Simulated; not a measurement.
# Te2AgSb, PBEsol: a self-consistent calculation at fixed positions

Program: an electronic-structure code (development build), plane waves with its own PAW datasets. The cell is strained, with displaced atoms. It was generated, and needn't be a real material.

## Input

Lengths are in Å, energies in eV and positions fractional. Keys for the starting density, mixing and convergence are left out.

```yaml
crystal:
  lattice:
    - [4.420909, 0.007094, -0.002822]
    - [-2.20431, 3.758188, -0.03635]
    - [-2.213014, 1.179161, 6.970106]
  atoms:
    - { symbol: Te, position: [0.317148, 0.762872, 0.760257] }
    - { symbol: Te, position: [0.721682, 0.198563, 0.260776] }
    - { symbol: Ag, position: [0.492548, 0.527194, 0.500814] }
    - { symbol: Sb, position: [0.963614, 0.007238, 0.990003] }
kpoints:
  mp_grid: { grid: [5, 5, 3], shift: [0.0, 0.0, 0.5] }
magnetization:
  spin_polarized: false
scf:
  occupations: { method: fermi_dirac }
  lower_state_search: "off"
hamiltonian:
  pseudopotentials: { kind: paw }
  xc: pbesol
basis:
  ecutwfc: 420
```

## Result

- Free energy: -27733.1352 eV per cell, -6933.2838 eV per atom (its zero depends on the PAW datasets)
- Energy extrapolated to zero smearing: -27733.1126 eV per cell
- Valence electrons: 66
- k-points at the start of the run: 38
- Spin: not polarised

Electrons near each atom are the smooth valence density's integral over a sphere (radii in Å: Te 1.40, Ag 1.40, Sb 1.40). The spheres may overlap, only waves up to 11 Å⁻¹ are summed, and the values aren't ionic charges.

| Atom | Electrons |
|---|---|
| Te 1 | 14.12 |
| Te 2 | 14.04 |
| Ag 3 | 17.92 |
| Sb 4 | 12.97 |

Long-wave Fourier components of the smooth valence density, as the integral over the cell of the density times exp(-iG·r), in electrons:

| h k l | d, Å | Re | Im |
|---|---|---|---|
| 0 0 1 | 6.980 | -4.28 | 0.89 |
| 1 0 0 | 3.747 | -10.8 | 2.40 |
| 1 -1 -1 | 3.739 | -1.84 | -1.49 |
| 0 1 0 | 3.715 | 0.48 | 2.54 |
| 1 0 -1 | 3.599 | 3.44 | 3.56 |
| 1 -1 0 | 3.588 | 2.65 | 10.9 |
| 0 1 1 | 3.517 | 2.88 | -3.43 |
| 0 0 2 | 3.490 | 2.73 | 3.88 |
| 0 1 -1 | 3.084 | 40.1 | 0.37 |
| 1 0 1 | 3.068 | 39.3 | -0.33 |
| 1 -1 -2 | 3.065 | 40.2 | 2.13 |
| 1 0 -2 | 2.837 | 1.61 | 0.21 |
| 1 -1 1 | 2.830 | -5.54 | 0.71 |
| 0 1 2 | 2.771 | -6.90 | 2.83 |

This state isn't known to be the ground state.
